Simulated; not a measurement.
# Sc4S10, PBE: a self-consistent calculation at fixed positions

Program: an electronic-structure code (development build), plane waves with its own PAW datasets. The cell is a known structure type with other elements put in, at an estimated volume. It was generated, and needn't be a real material.

## Input

Lengths are in Å, energies in eV and positions fractional. Keys for the starting density, mixing and convergence are left out.

```yaml
crystal:
  lattice:
    - [5.037878, 0.0, 0.0]
    - [0.0, 5.037878, 0.0]
    - [0.0, 0.0, 9.840171]
  atoms:
    - { symbol: Sc, position: [0.25, 0.25, 0.3509] }
    - { symbol: Sc, position: [0.25, 0.25, 0.8509] }
    - { symbol: Sc, position: [0.75, 0.75, 0.6491] }
    - { symbol: Sc, position: [0.75, 0.75, 0.1491] }
    - { symbol: S, position: [0.25, 0.50693, 0.10307] }
    - { symbol: S, position: [0.99307, 0.25, 0.60307] }
    - { symbol: S, position: [0.25, 0.99307, 0.10307] }
    - { symbol: S, position: [0.50693, 0.25, 0.60307] }
    - { symbol: S, position: [0.75, 0.49307, 0.89693] }
    - { symbol: S, position: [0.49307, 0.75, 0.39693] }
    - { symbol: S, position: [0.75, 0.00693, 0.89693] }
    - { symbol: S, position: [0.00693, 0.75, 0.39693] }
    - { symbol: S, position: [0.75, 0.25, 0.25] }
    - { symbol: S, position: [0.25, 0.75, 0.75] }
kpoints:
  mp_grid: { grid: [4, 4, 2], shift: [0.0, 0.0, 0.5] }
magnetization:
  spin_polarized: false
scf:
  occupations: { method: methfessel_paxton, width: 0.29 }
  lower_state_search: "off"
hamiltonian:
  pseudopotentials: { kind: paw }
  xc: pbe
basis:
  ecutwfc: 420
```

## Result

- Free energy: -17579.3957 eV per cell, -1255.6711 eV per atom (its zero depends on the PAW datasets)
- Energy extrapolated to zero smearing: -17579.4011 eV per cell
- Valence electrons: 104
- k-points at the start of the run: 6
- Spin: not polarised

Electrons near each atom are the smooth valence density's integral over a sphere (radii in Å: Sc 1.40, S 1.32). The spheres may overlap, only waves up to 11 Å⁻¹ are summed, and the values aren't ionic charges.

| Atom | Electrons |
|---|---|
| Sc 1 | 9.45 |
| Sc 2 | 9.45 |
| Sc 3 | 9.45 |
| Sc 4 | 9.45 |
| S 5 | 5.26 |
| S 6 | 5.26 |
| S 7 | 5.26 |
| S 8 | 5.26 |
| S 9 | 5.26 |
| S 10 | 5.26 |
| S 11 | 5.26 |
| S 12 | 5.26 |
| S 13 | 5.29 |
| S 14 | 5.29 |

Long-wave Fourier components of the smooth valence density, as its integral over the cell times exp(-iG·r), in electrons:

| h k l | d, Å | Re | Im |
|---|---|---|---|
| 0 0 2 | 4.920 | -9.60 | 0.00 |
| 0 1 1 | 4.484 | 1.91 | 0.00 |
| 0 1 -1 | 4.484 | -1.91 | 0.00 |
| 1 0 1 | 4.484 | -1.91 | 0.00 |
| 1 0 -1 | 4.484 | 1.91 | 0.00 |
| 1 1 0 | 3.562 | -20.5 | 0.00 |
| 1 -1 0 | 3.562 | 20.5 | 0.00 |
| 0 1 2 | 3.520 | 15.0 | 0.00 |
| 0 1 -2 | 3.520 | -15.0 | 0.00 |
| 1 0 2 | 3.520 | 15.0 | 0.00 |
| 1 0 -2 | 3.520 | -15.0 | 0.00 |
| 1 1 2 | 2.885 | 2.57 | 0.00 |
| 1 1 -2 | 2.885 | 2.57 | 0.00 |
| 1 -1 2 | 2.885 | -2.57 | 0.00 |

This state isn't known to be the ground state.
